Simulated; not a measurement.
# Cs2Zn2Br4, r2SCAN: a self-consistent calculation at fixed positions

Program: an electronic-structure code (development build), plane waves with its own PAW datasets. The cell is a known structure type with other elements put in, at an estimated volume. It was generated, and needn't be a real material.

## Input

Lengths are in Å, energies in eV and positions fractional. Keys for the starting density, mixing and convergence are left out.

```yaml
crystal:
  lattice:
    - [0.0, 4.500768, 0.0]
    - [9.78492, -2.250384, 0.0]
    - [0.0, 0.0, -5.850005]
  atoms:
    - { symbol: Cs, position: [0.583, 0.166, 0.75] }
    - { symbol: Cs, position: [0.417, 0.834, 0.25] }
    - { symbol: Zn, position: [0.2, 0.4, 0.25] }
    - { symbol: Zn, position: [0.8, 0.6, 0.75] }
    - { symbol: Br, position: [0.929, 0.858, 0.75] }
    - { symbol: Br, position: [0.071, 0.142, 0.25] }
    - { symbol: Br, position: [0.22, 0.44, 0.75] }
    - { symbol: Br, position: [0.78, 0.56, 0.25] }
kpoints:
  mp_grid: { grid: [4, 2, 3], shift: [0.5, 0.5, 0.5] }
magnetization:
  spin_polarized: false
scf:
  occupations: { method: fermi_dirac }
  lower_state_search: "off"
hamiltonian:
  pseudopotentials: { kind: paw }
  xc: r2scan
basis:
  ecutwfc: 500
```

## Result

- Free energy: -29202.8748 eV per cell, -3650.3594 eV per atom (its zero depends on the PAW datasets)
- Energy extrapolated to zero smearing: -29202.8308 eV per cell
- Valence electrons: 70
- k-points at the start of the run: 8
- Spin: not polarised

Electrons near each atom are the smooth valence density's integral over a sphere (radii in Å: Cs 1.40, Zn 1.40, Br 1.40). The spheres may overlap, only waves up to 11 Å⁻¹ are summed, and the values aren't ionic charges.

| Atom | Electrons |
|---|---|
| Cs 1 | 6.69 |
| Cs 2 | 6.69 |
| Zn 3 | 10.99 |
| Zn 4 | 10.99 |
| Br 5 | 6.13 |
| Br 6 | 6.13 |
| Br 7 | 6.10 |
| Br 8 | 6.10 |

Long-wave Fourier components of the smooth valence density, as its integral over the cell times exp(-iG·r), in electrons:

| h k l | d, Å | Re | Im |
|---|---|---|---|
| 0 1 0 | 9.785 | -14.5 | 0.00 |
| 0 1 1 | 5.021 | -6.40 | 0.00 |
| 0 1 -1 | 5.021 | 6.40 | 0.00 |
| 0 2 0 | 4.893 | 6.02 | 0.00 |
| 1 0 0 | 4.386 | 7.54 | 0.00 |
| 1 -1 0 | 4.386 | 7.54 | 0.00 |
| 0 2 1 | 3.753 | 11.8 | 0.00 |
| 0 2 -1 | 3.753 | -11.8 | 0.00 |
| 1 1 0 | 3.705 | -17.5 | 0.00 |
| 1 -2 0 | 3.705 | -17.5 | 0.00 |
| 1 0 1 | 3.509 | -17.2 | 0.00 |
| 1 0 -1 | 3.509 | 17.2 | 0.00 |
| 1 -1 1 | 3.509 | 17.2 | 0.00 |
| 1 -1 -1 | 3.509 | -17.2 | 0.00 |

This state isn't known to be the ground state.
